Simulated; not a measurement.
# B2Rb2Hg, a composed functional: a self-consistent calculation at fixed positions

Program: an electronic-structure code (development build), plane waves with its own PAW datasets. The cell is a known structure type with other elements put in, then strained and with its atoms displaced. It was generated, and needn't be a real material.

## Input

Lengths are in Å, energies in eV and positions fractional. Keys for the starting density, mixing and convergence are left out.

```yaml
crystal:
  lattice:
    - [-0.076218, 4.076046, 0.005005]
    - [3.961474, -0.076218, 0.046378]
    - [1.862954, 1.991316, -6.726001]
  atoms:
    - { symbol: B, position: [0.140046, 0.165834, 0.696503] }
    - { symbol: B, position: [0.832744, 0.855128, 0.291784] }
    - { symbol: Rb, position: [0.345589, 0.271415, 0.329405] }
    - { symbol: Rb, position: [0.663346, 0.600525, 0.701759] }
    - { symbol: Hg, position: [0.999524, 0.975709, 0.983703] }
kpoints:
  mp_grid: { grid: [5, 5, 3], shift: [0.5, 0.0, 0.0] }
magnetization:
  spin_polarized: false
scf:
  occupations: { method: fermi_dirac }
  lower_state_search: "off"
hamiltonian:
  pseudopotentials: { kind: paw }
  xc: { exchange: { rpw86: 0.29, slater: 0.71 }, correlation: lda }
basis:
  ecutwfc: 420
```

## Result

- Free energy: -20399.2263 eV per cell, -4079.8453 eV per atom (its zero depends on the PAW datasets)
- Energy extrapolated to zero smearing: -20399.1346 eV per cell
- Valence electrons: 44
- k-points at the start of the run: 38
- Spin: not polarised

Electrons near each atom are the smooth valence density's integral over a sphere (radii in Å: B 1.15, Rb 1.40, Hg 1.40). The spheres may overlap, only waves up to 11 Å⁻¹ are summed, and the values aren't ionic charges.

| Atom | Electrons |
|---|---|
| B 1 | 2.76 |
| B 2 | 2.53 |
| Rb 3 | 7.63 |
| Rb 4 | 7.61 |
| Hg 5 | 19.01 |

Long-wave Fourier components of the smooth valence density, as its integral over the cell times exp(-iG·r), in electrons:

| h k l | d, Å | Re | Im |
|---|---|---|---|
| 0 0 1 | 6.750 | 10.6 | 2.37 |
| 1 0 0 | 3.904 | 11.1 | 0.39 |
| 1 0 1 | 3.897 | 11.0 | 2.64 |
| 0 1 0 | 3.823 | 11.6 | -0.06 |
| 0 1 1 | 3.775 | 10.5 | 1.75 |
| 0 0 2 | 3.375 | 4.19 | 3.84 |
| 1 0 -1 | 3.025 | 18.1 | -0.83 |
| 1 0 2 | 3.015 | 17.7 | 0.38 |
| 0 1 -1 | 3.008 | 17.2 | 4.84 |
| 0 1 2 | 2.938 | 16.7 | 5.93 |
| 1 -1 0 | 2.894 | 21.7 | -4.64 |
| 1 1 1 | 2.787 | 20.9 | 5.12 |
| 1 -1 1 | 2.675 | 7.83 | 0.81 |
| 1 -1 -1 | 2.646 | 7.67 | -2.12 |

This state isn't known to be the ground state.
